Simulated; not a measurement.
# Se8Hg4, a composed functional: a self-consistent calculation at fixed positions

Program: an electronic-structure code (development build), plane waves with its own PAW datasets. The cell is a known structure type with other elements put in, then strained and with its atoms displaced. It was generated, and needn't be a real material.

## Input

Lengths are in Å, energies in eV and positions fractional. Keys for the starting density, mixing and convergence are left out.

```yaml
crystal:
  lattice:
    - [8.29464, -0.133612, -0.004236]
    - [-0.066806, 4.195947, 0.064619]
    - [-0.004267, 0.13019, 8.266856]
  atoms:
    - { symbol: Se, position: [0.114298, 0.181158, 0.495488] }
    - { symbol: Se, position: [0.380044, 0.672232, 0.49573] }
    - { symbol: Se, position: [0.878671, 0.812305, 0.504076] }
    - { symbol: Se, position: [0.615117, 0.321343, 0.495523] }
    - { symbol: Hg, position: [0.117262, 0.717154, 0.777567] }
    - { symbol: Hg, position: [0.372818, 0.228224, 0.223972] }
    - { symbol: Hg, position: [0.873037, 0.289449, 0.216683] }
    - { symbol: Hg, position: [0.627433, 0.779617, 0.776722] }
    - { symbol: Se, position: [0.118776, 0.74147, 0.136227] }
    - { symbol: Se, position: [0.376071, 0.239887, 0.870079] }
    - { symbol: Se, position: [0.877998, 0.259759, 0.863632] }
    - { symbol: Se, position: [0.614245, 0.760799, 0.136575] }
kpoints:
  mp_grid: { grid: [2, 4, 2], shift: [0.5, 0.0, 0.0] }
magnetization:
  spin_polarized: false
scf:
  occupations: { method: fermi_dirac, width: 0.1139 }
  lower_state_search: "off"
hamiltonian:
  pseudopotentials: { kind: paw }
  xc:
    exchange: { pbe: { weight: 1.0, kappa: 1.155, mu: 0.2477 } }
    correlation: pbesol
basis:
  ecutwfc: 420
```

## Result

- Free energy: -99493.9259 eV per cell, -8291.1605 eV per atom (its zero depends on the PAW datasets)
- Energy extrapolated to zero smearing: -99493.6438 eV per cell
- Valence electrons: 208
- k-points at the start of the run: 8
- Spin: not polarised

Electrons near each atom are the smooth valence density's integral over a sphere (radii in Å: Se 1.40, Hg 1.40). The spheres may overlap, only waves up to 11 Å⁻¹ are summed, and the values aren't ionic charges.

| Atom | Electrons |
|---|---|
| Se 1 | 14.85 |
| Se 2 | 14.82 |
| Se 3 | 14.85 |
| Se 4 | 14.83 |
| Hg 5 | 18.44 |
| Hg 6 | 18.44 |
| Hg 7 | 18.44 |
| Hg 8 | 18.43 |
| Se 9 | 14.76 |
| Se 10 | 14.74 |
| Se 11 | 14.78 |
| Se 12 | 14.75 |

Long-wave Fourier components of the smooth valence density, as its integral over the cell times exp(-iG·r), in electrons:

| h k l | d, Å | Re | Im |
|---|---|---|---|
| 1 0 0 | 8.291 | 0.66 | 0.54 |
| 0 0 1 | 8.264 | -6.94 | -1.16 |
| 1 0 -1 | 5.854 | 2.21 | -2.06 |
| 1 0 1 | 5.852 | -1.44 | 1.84 |
| 0 1 0 | 4.193 | -3.09 | 0.01 |
| 2 0 0 | 4.146 | 8.31 | 0.38 |
| 0 0 2 | 4.132 | -12.7 | 0.68 |
| 1 -1 0 | 3.791 | 6.47 | -0.52 |
| 0 1 1 | 3.787 | -19.3 | 0.61 |
| 2 0 -1 | 3.706 | -22.0 | 0.66 |
| 2 0 1 | 3.705 | 17.3 | 0.84 |
| 1 0 -2 | 3.699 | -2.44 | 0.36 |
| 1 0 2 | 3.698 | 0.65 | -2.07 |
| 1 1 0 | 3.694 | 4.02 | 0.81 |

This state isn't known to be the ground state.
